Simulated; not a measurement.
# Ce3S3O2H2Li2, PBE: a self-consistent calculation at fixed positions

Program: an electronic-structure code (development build), plane waves with its own PAW datasets. The cell is a stack of two films. It was generated, and needn't be a real material.

## Input

Lengths are in Å, energies in eV and positions fractional. Keys for the starting density, mixing and convergence are left out.

```yaml
crystal:
  lattice:
    - [3.778497, 0.020879, -0.025722]
    - [-0.991062, 3.46621, -0.018076]
    - [-0.105048, -0.109779, 15.848985]
  atoms:
    - { symbol: Ce, position: [0.756017, 0.950335, 0.172641] }
    - { symbol: Ce, position: [0.4228, 0.290848, 0.398214] }
    - { symbol: Ce, position: [0.093495, 0.642149, 0.631194] }
    - { symbol: S, position: [0.415825, 0.287333, 0.059414] }
    - { symbol: S, position: [0.076648, 0.635893, 0.285344] }
    - { symbol: S, position: [0.742369, 0.959995, 0.512917] }
    - { symbol: O, position: [0.980503, 0.483007, 0.934996] }
    - { symbol: O, position: [0.493772, 0.982031, 0.835706] }
    - { symbol: H, position: [0.986222, 0.462436, 0.732065] }
    - { symbol: H, position: [0.474307, 0.979464, 0.779683] }
    - { symbol: Li, position: [0.980184, 0.960979, 0.887765] }
    - { symbol: Li, position: [0.471011, 0.462982, 0.893356] }
kpoints:
  mp_grid: { grid: [5, 5, 2], shift: [0.5, 0.5, 0.0] }
magnetization:
  spin_polarized: false
scf:
  occupations: { method: fermi_dirac }
  lower_state_search: "off"
hamiltonian:
  pseudopotentials: { kind: paw }
  xc: pbe
basis:
  ecutwfc: 420
```

## Result

- Free energy: -24016.5057 eV per cell, -2001.3755 eV per atom (its zero depends on the PAW datasets)
- Energy extrapolated to zero smearing: -24016.1509 eV per cell
- Valence electrons: 74
- k-points at the start of the run: 26
- Spin: not polarised

Electrons near each atom are the smooth valence density's integral over a sphere (radii in Å: Ce 1.40, S 1.32, O 0.95, H 0.66, Li 1.40). The spheres may overlap, only waves up to 11 Å⁻¹ are summed, and the values aren't ionic charges.

| Atom | Electrons |
|---|---|
| Ce 1 | 9.38 |
| Ce 2 | 9.42 |
| Ce 3 | 9.51 |
| S 4 | 5.17 |
| S 5 | 5.50 |
| S 6 | 5.44 |
| O 7 | 5.47 |
| O 8 | 5.88 |
| H 9 | 0.76 |
| H 10 | 1.30 |
| Li 11 | 3.53 |
| Li 12 | 3.47 |

Long-wave Fourier components of the smooth valence density, as its integral over the cell times exp(-iG·r), in electrons:

| h k l | d, Å | Re | Im |
|---|---|---|---|
| 0 0 1 | 15.847 | -0.15 | -2.79 |
| 0 0 2 | 7.923 | 1.39 | 3.88 |
| 0 0 3 | 5.282 | -4.69 | 7.12 |
| 0 0 4 | 3.962 | -14.3 | 5.18 |
| 1 0 0 | 3.638 | 0.11 | 0.30 |
| 1 0 -1 | 3.559 | -3.99 | 0.14 |
| 1 0 1 | 3.533 | 2.89 | 5.51 |
| 0 1 0 | 3.471 | 0.42 | 0.68 |
| 0 1 -1 | 3.401 | 4.64 | -0.45 |
| 0 1 1 | 3.381 | -3.01 | -3.88 |
| 1 0 -2 | 3.328 | -5.15 | 7.41 |
| 1 0 2 | 3.286 | 2.52 | -6.96 |
| 0 1 -2 | 3.196 | -10.8 | -4.60 |
| 0 0 5 | 3.169 | 1.32 | -3.19 |

This state isn't known to be the ground state.
